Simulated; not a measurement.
# Ag2Cd4Ga2S8, a composed functional: a self-consistent calculation at fixed positions

Program: an electronic-structure code (development build), plane waves with its own PAW datasets. The cell is strained, with displaced atoms. It was generated, and needn't be a real material.

## Input

Lengths are in Å, energies in eV and positions fractional. Keys for the starting density, mixing and convergence are left out.

```yaml
crystal:
  lattice:
    - [8.25523, -0.25186, -0.155045]
    - [-0.214726, 6.962903, 0.050275]
    - [-0.125746, 0.047827, 6.483952]
  atoms:
    - { symbol: Ag, position: [0.000423, 0.348224, 0.498372] }
    - { symbol: Ag, position: [0.504479, 0.656424, 0.003103] }
    - { symbol: Cd, position: [0.250542, 0.832157, 0.514888] }
    - { symbol: Cd, position: [0.246554, 0.175318, 0.006362] }
    - { symbol: Cd, position: [0.755703, 0.827872, 0.516119] }
    - { symbol: Cd, position: [0.750044, 0.178085, 0.01064] }
    - { symbol: Ga, position: [0.499776, 0.320697, 0.493141] }
    - { symbol: Ga, position: [0.005581, 0.667863, 0.004623] }
    - { symbol: S, position: [0.26842, 0.170333, 0.404544] }
    - { symbol: S, position: [0.234876, 0.83722, 0.883763] }
    - { symbol: S, position: [0.730379, 0.17955, 0.392646] }
    - { symbol: S, position: [0.760611, 0.83312, 0.898135] }
    - { symbol: S, position: [0.994326, 0.675548, 0.362401] }
    - { symbol: S, position: [0.498481, 0.30939, 0.862387] }
    - { symbol: S, position: [0.499746, 0.637284, 0.405949] }
    - { symbol: S, position: [0.996206, 0.366293, 0.886363] }
kpoints:
  mp_grid: { grid: [3, 3, 3], shift: [0.0, 0.0, 0.0] }
magnetization:
  spin_polarized: false
scf:
  occupations: { method: fermi_dirac, width: 0.012 }
  lower_state_search: "off"
hamiltonian:
  pseudopotentials: { kind: paw }
  xc: { exchange: r2scan, correlation: pbesol }
basis:
  ecutwfc: 500
```

## Result

- Free energy: -63204.0936 eV per cell, -3950.2559 eV per atom (its zero depends on the PAW datasets)
- Energy extrapolated to zero smearing: -63204.0936 eV per cell
- Valence electrons: 192
- k-points at the start of the run: 14
- Spin: not polarised

Electrons near each atom are the smooth valence density's integral over a sphere (radii in Å: Ag 1.40, Cd 1.40, Ga 1.40, S 1.32). The spheres may overlap, only waves up to 11 Å⁻¹ are summed, and the values aren't ionic charges.

| Atom | Electrons |
|---|---|
| Ag 1 | 18.08 |
| Ag 2 | 18.01 |
| Cd 3 | 18.80 |
| Cd 4 | 18.73 |
| Cd 5 | 18.74 |
| Cd 6 | 18.78 |
| Ga 7 | 12.29 |
| Ga 8 | 12.14 |
| S 9 | 5.50 |
| S 10 | 5.47 |
| S 11 | 5.45 |
| S 12 | 5.44 |
| S 13 | 5.49 |
| S 14 | 5.47 |
| S 15 | 5.43 |
| S 16 | 5.47 |

Long-wave Fourier components of the smooth valence density, as the integral over the cell of the density times exp(-iG·r), in electrons:

| h k l | d, Å | Re | Im |
|---|---|---|---|
| 1 0 0 | 8.239 | 0.54 | 0.31 |
| 0 1 0 | 6.953 | 2.03 | -1.24 |
| 0 0 1 | 6.480 | -0.54 | 1.13 |
| 1 -1 0 | 5.481 | -1.04 | 2.85 |
| 1 0 -1 | 5.189 | -8.91 | 0.55 |
| 1 1 0 | 5.161 | -1.47 | -5.16 |
| 1 0 1 | 5.003 | -6.86 | 0.62 |
| 0 1 1 | 4.771 | -4.59 | -9.96 |
| 0 1 -1 | 4.710 | 2.95 | -13.6 |
| 1 -1 -1 | 4.259 | 6.09 | 1.38 |
| 2 0 0 | 4.120 | -12.2 | -0.79 |
| 1 -1 1 | 4.114 | 5.62 | 1.76 |
| 1 1 -1 | 4.065 | 5.47 | -0.14 |
| 1 1 1 | 4.010 | 7.04 | -1.64 |

This state isn't known to be the ground state.
